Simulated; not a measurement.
# F2Cs2Hg, a composed functional: a self-consistent calculation at fixed positions

Program: an electronic-structure code (development build), plane waves with its own PAW datasets. The cell is a known structure type with other elements put in, then strained and with its atoms displaced. It was generated, and needn't be a real material.

## Input

Lengths are in Å, energies in eV and positions fractional. Keys for the starting density, mixing and convergence are left out.

```yaml
crystal:
  lattice:
    - [-0.083825, 4.350546, 0.020634]
    - [4.381599, -0.083825, 0.088308]
    - [1.997181, 2.097914, -7.358362]
  atoms:
    - { symbol: F, position: [0.168929, 0.094562, 0.727494] }
    - { symbol: F, position: [0.81287, 0.851591, 0.299601] }
    - { symbol: Cs, position: [0.316123, 0.338645, 0.324895] }
    - { symbol: Cs, position: [0.686831, 0.68053, 0.678862] }
    - { symbol: Hg, position: [0.004941, 0.995728, 0.99842] }
kpoints:
  mp_grid: { grid: [4, 4, 3], shift: [0.5, 0.0, 0.0] }
magnetization:
  spin_polarized: false
scf:
  occupations: { method: fermi_dirac }
  lower_state_search: "off"
hamiltonian:
  pseudopotentials: { kind: paw }
  xc: { exchange: r2scan, correlation: pbe }
basis:
  ecutwfc: 500
```

## Result

- Free energy: -26818.8136 eV per cell, -5363.7627 eV per atom (its zero depends on the PAW datasets)
- Energy extrapolated to zero smearing: -26818.8107 eV per cell
- Valence electrons: 52
- k-points at the start of the run: 24
- Spin: not polarised

Electrons near each atom are the smooth valence density's integral over a sphere (radii in Å: F 0.96, Cs 1.40, Hg 1.40). The spheres may overlap, only waves up to 11 Å⁻¹ are summed, and the values aren't ionic charges.

| Atom | Electrons |
|---|---|
| F 1 | 6.79 |
| F 2 | 6.75 |
| Cs 3 | 6.70 |
| Cs 4 | 6.71 |
| Hg 5 | 18.73 |

Long-wave Fourier components of the smooth valence density, as its integral over the cell times exp(-iG·r), in electrons:

| h k l | d, Å | Re | Im |
|---|---|---|---|
| 0 0 1 | 7.408 | 8.96 | 0.46 |
| 0 1 0 | 4.245 | 20.0 | 2.26 |
| 1 0 0 | 4.184 | 17.2 | -0.09 |
| 1 0 1 | 4.160 | 19.0 | -0.50 |
| 0 1 1 | 4.151 | 16.3 | 1.43 |
| 0 0 2 | 3.704 | -1.38 | 2.24 |
| 0 1 -1 | 3.344 | 11.4 | -2.58 |
| 1 0 -1 | 3.281 | 9.23 | -2.09 |
| 1 0 2 | 3.246 | 10.9 | 0.61 |
| 0 1 2 | 3.211 | 8.93 | -0.01 |
| 1 -1 0 | 3.146 | 30.2 | -1.60 |
| 1 1 1 | 3.026 | 29.7 | 1.16 |
| 1 -1 1 | 2.918 | 11.5 | -0.94 |
| 1 -1 -1 | 2.873 | 3.12 | -0.81 |

This state isn't known to be the ground state.
